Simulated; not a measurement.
# HfS, a composed functional: a self-consistent calculation at fixed positions

Program: an electronic-structure code (development build), plane waves with its own PAW datasets. The cell is a known structure type with other elements put in, then strained and with its atoms displaced. It was generated, and needn't be a real material.

## Input

Lengths are in Å, energies in eV and positions fractional. Keys for the starting density, mixing and convergence are left out.

```yaml
crystal:
  lattice:
    - [-0.019187, 2.928817, 2.938821]
    - [2.873526, 0.067083, 2.852551]
    - [2.981633, 2.950654, -0.041024]
  atoms:
    - { symbol: Hf, position: [0.006099, 0.999497, 0.983143] }
    - { symbol: S, position: [0.497445, 0.511489, 0.519441] }
kpoints:
  mp_grid: { grid: [5, 6, 5], shift: [0.5, 0.5, 0.0] }
magnetization:
  spin_polarized: false
scf:
  occupations: { method: fermi_dirac, width: 0.0458 }
  lower_state_search: "off"
hamiltonian:
  pseudopotentials: { kind: paw }
  xc:
    exchange: { pbe: { weight: 1.0, kappa: 0.498, mu: 0.1679 } }
    correlation: pbesol
basis:
  ecutwfc: 420
```

## Result

- Free energy: -16546.7836 eV per cell, -8273.3918 eV per atom (its zero depends on the PAW datasets)
- Energy extrapolated to zero smearing: -16546.7765 eV per cell
- Valence electrons: 32
- k-points at the start of the run: 75
- Spin: not polarised

Electrons near each atom are the smooth valence density's integral over a sphere (radii in Å: Hf 1.40, S 1.32). The spheres may overlap, only waves up to 11 Å⁻¹ are summed, and the values aren't ionic charges.

| Atom | Electrons |
|---|---|
| Hf 1 | 23.63 |
| S 2 | 5.24 |

Long-wave Fourier components of the smooth valence density, as its integral over the cell times exp(-iG·r), in electrons:

| h k l | d, Å | Re | Im |
|---|---|---|---|
| 0 0 1 | 3.436 | 15.5 | 2.41 |
| 1 0 0 | 3.402 | 15.5 | -0.77 |
| 1 1 1 | 3.373 | 15.4 | 1.91 |
| 0 1 0 | 3.271 | 15.2 | 0.28 |
| 0 1 1 | 2.934 | 19.3 | 1.40 |
| 1 1 0 | 2.914 | 19.4 | -0.73 |
| 1 0 1 | 2.905 | 19.3 | 0.90 |
| 1 0 -1 | 2.114 | 13.8 | -1.72 |
| 1 1 2 | 2.097 | 13.6 | 1.96 |
| 2 1 1 | 2.074 | 13.6 | 0.26 |
| 0 1 -1 | 2.040 | 13.3 | -1.23 |
| 1 -1 0 | 2.033 | 13.2 | -0.44 |
| 1 2 1 | 2.024 | 13.1 | 0.70 |
| 0 1 2 | 1.801 | 10.0 | 2.37 |

This state isn't known to be the ground state.
